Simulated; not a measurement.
# Tl3Er3Pd3, PBE: a self-consistent calculation at fixed positions

Program: an electronic-structure code (development build), plane waves with its own PAW datasets. The cell is disordered. It was generated, and needn't be a real material.

## Input

Lengths are in Å, energies in eV and positions fractional. Keys for the starting density, mixing and convergence are left out.

```yaml
crystal:
  lattice:
    - [6.278121, 0.901397, -0.422477]
    - [0.202436, 5.774332, 1.123534]
    - [-0.624942, -0.145727, 5.674378]
  atoms:
    - { symbol: Tl, position: [0.831664, 0.200052, 0.490265] }
    - { symbol: Tl, position: [0.734029, 0.523127, 0.068681] }
    - { symbol: Tl, position: [0.444442, 0.446434, 0.478614] }
    - { symbol: Er, position: [0.734156, 0.034975, 0.062944] }
    - { symbol: Er, position: [0.449301, 0.866996, 0.66826] }
    - { symbol: Er, position: [0.099533, 0.706838, 0.924006] }
    - { symbol: Pd, position: [0.134655, 0.255953, 0.798309] }
    - { symbol: Pd, position: [0.812007, 0.655517, 0.485887] }
    - { symbol: Pd, position: [0.330148, 0.147753, 0.219387] }
kpoints:
  mp_grid: { grid: [3, 3, 3], shift: [0.5, 0.0, 0.5] }
magnetization:
  spin_polarized: false
scf:
  occupations: { method: fermi_dirac }
  lower_state_search: "off"
hamiltonian:
  pseudopotentials: { kind: paw }
  xc: pbe
basis:
  ecutwfc: 420
```

## Result

- Free energy: -91507.9901 eV per cell, -10167.5545 eV per atom (its zero depends on the PAW datasets)
- Energy extrapolated to zero smearing: -91507.1740 eV per cell
- Valence electrons: 159
- k-points at the start of the run: 14
- Spin: not polarised

Electrons near each atom are the smooth valence density's integral over a sphere (radii in Å: Tl 1.40, Er 1.40, Pd 1.40). The spheres may overlap, only waves up to 11 Å⁻¹ are summed, and the values aren't ionic charges.

| Atom | Electrons |
|---|---|
| Tl 1 | 11.68 |
| Tl 2 | 11.61 |
| Tl 3 | 11.53 |
| Er 4 | 20.20 |
| Er 5 | 20.19 |
| Er 6 | 20.08 |
| Pd 7 | 17.44 |
| Pd 8 | 17.40 |
| Pd 9 | 17.38 |

Long-wave Fourier components of the smooth valence density, as its integral over the cell times exp(-iG·r), in electrons:

| h k l | d, Å | Re | Im |
|---|---|---|---|
| 1 0 0 | 6.136 | -1.65 | 7.33 |
| 0 1 0 | 5.698 | 9.10 | 0.92 |
| 0 0 1 | 5.512 | 5.67 | 9.61 |
| 1 1 0 | 4.651 | -23.2 | -1.79 |
| 1 0 -1 | 4.607 | -0.79 | -15.7 |
| 0 1 1 | 4.415 | -4.65 | -2.31 |
| 1 -1 0 | 3.821 | -4.56 | -2.61 |
| 1 0 1 | 3.731 | 35.2 | 3.41 |
| 0 1 -1 | 3.624 | 28.1 | 1.32 |
| 1 -1 -1 | 3.612 | 7.74 | 13.6 |
| 1 1 1 | 3.556 | 17.9 | 23.3 |
| 1 1 -1 | 3.553 | -12.5 | 24.9 |
| 2 0 0 | 3.068 | -19.3 | 7.64 |
| 2 0 -1 | 2.956 | -35.1 | -65.3 |

This state isn't known to be the ground state.
